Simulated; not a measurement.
# Li4O4, B3LYP: a self-consistent calculation at fixed positions

Program: an electronic-structure code (development build), plane waves with its own PAW datasets. The cell is strained, with displaced atoms. It was generated, and needn't be a real material.

## Input

Lengths are in Å, energies in eV and positions fractional. Keys for the starting density, mixing and convergence are left out.

```yaml
crystal:
  lattice:
    - [1.548533, 2.643447, 0.050735]
    - [-1.574003, 2.658152, -0.020108]
    - [0.172486, 0.043052, 7.66681]
  atoms:
    - { symbol: Li, position: [0.325304, 0.381477, 0.263077] }
    - { symbol: Li, position: [0.616078, 0.678302, 0.743511] }
    - { symbol: Li, position: [0.949861, 0.988817, 0.014028] }
    - { symbol: Li, position: [0.022355, 0.998828, 0.508647] }
    - { symbol: O, position: [0.388895, 0.298235, 0.66455] }
    - { symbol: O, position: [0.648559, 0.721887, 0.157961] }
    - { symbol: O, position: [0.329392, 0.320182, 0.843338] }
    - { symbol: O, position: [0.666075, 0.700723, 0.337158] }
kpoints:
  mp_grid: { grid: [4, 4, 2], shift: [0, 0, 0] }
magnetization:
  spin_polarized: false
scf:
  occupations: { method: gaussian, width: 0.0575 }
hamiltonian:
  pseudopotentials: { kind: paw }
  xc: b3lyp
total_charge: -2
basis:
  ecutwfc: 420
```

## Result

The hybrid ran on the mesh above. Its free energy and density were then corrected to a 7×7×3 mesh, by adding the change that a BLYP run showed between the two meshes.

- Free energy: -3079.4222 eV per cell, -384.9278 eV per atom (its zero depends on the PAW datasets)
- Valence electrons: 38
- k-points at the start of the run: 20
- Spin: not polarised

Electrons near each atom are the smooth valence density's integral over a sphere (radii in Å: Li 1.40, O 0.95). The spheres may overlap, only waves up to 11 Å⁻¹ are summed, and the values aren't ionic charges.

| Atom | Electrons |
|---|---|
| Li 1 | 4.96 |
| Li 2 | 5.23 |
| Li 3 | 3.73 |
| Li 4 | 3.58 |
| O 5 | 6.08 |
| O 6 | 6.08 |
| O 7 | 6.06 |
| O 8 | 6.07 |

Long-wave Fourier components of the smooth valence density, as its integral over the cell times exp(-iG·r), in electrons:

| h k l | d, Å | Re | Im |
|---|---|---|---|
| 0 0 1 | 7.660 | 0.01 | -0.09 |
| 0 0 2 | 3.830 | -8.19 | -0.34 |
| 0 1 0 | 2.701 | -3.71 | 0.91 |
| 1 0 0 | 2.677 | -8.55 | 0.56 |
| 1 1 0 | 2.651 | -7.28 | 1.47 |
| 0 1 -1 | 2.574 | -9.98 | 0.63 |
| 1 0 1 | 2.563 | 8.36 | -0.93 |
| 0 0 3 | 2.554 | 0.68 | -0.24 |
| 0 1 1 | 2.521 | 9.99 | -0.06 |
| 1 1 1 | 2.514 | -7.89 | 1.87 |
| 1 1 -1 | 2.496 | 6.42 | -0.58 |
| 1 0 -1 | 2.493 | -7.53 | 1.22 |
| 0 1 -2 | 2.243 | 6.27 | 1.14 |
| 1 0 2 | 2.242 | 9.65 | 1.11 |

This state isn't known to be the ground state.
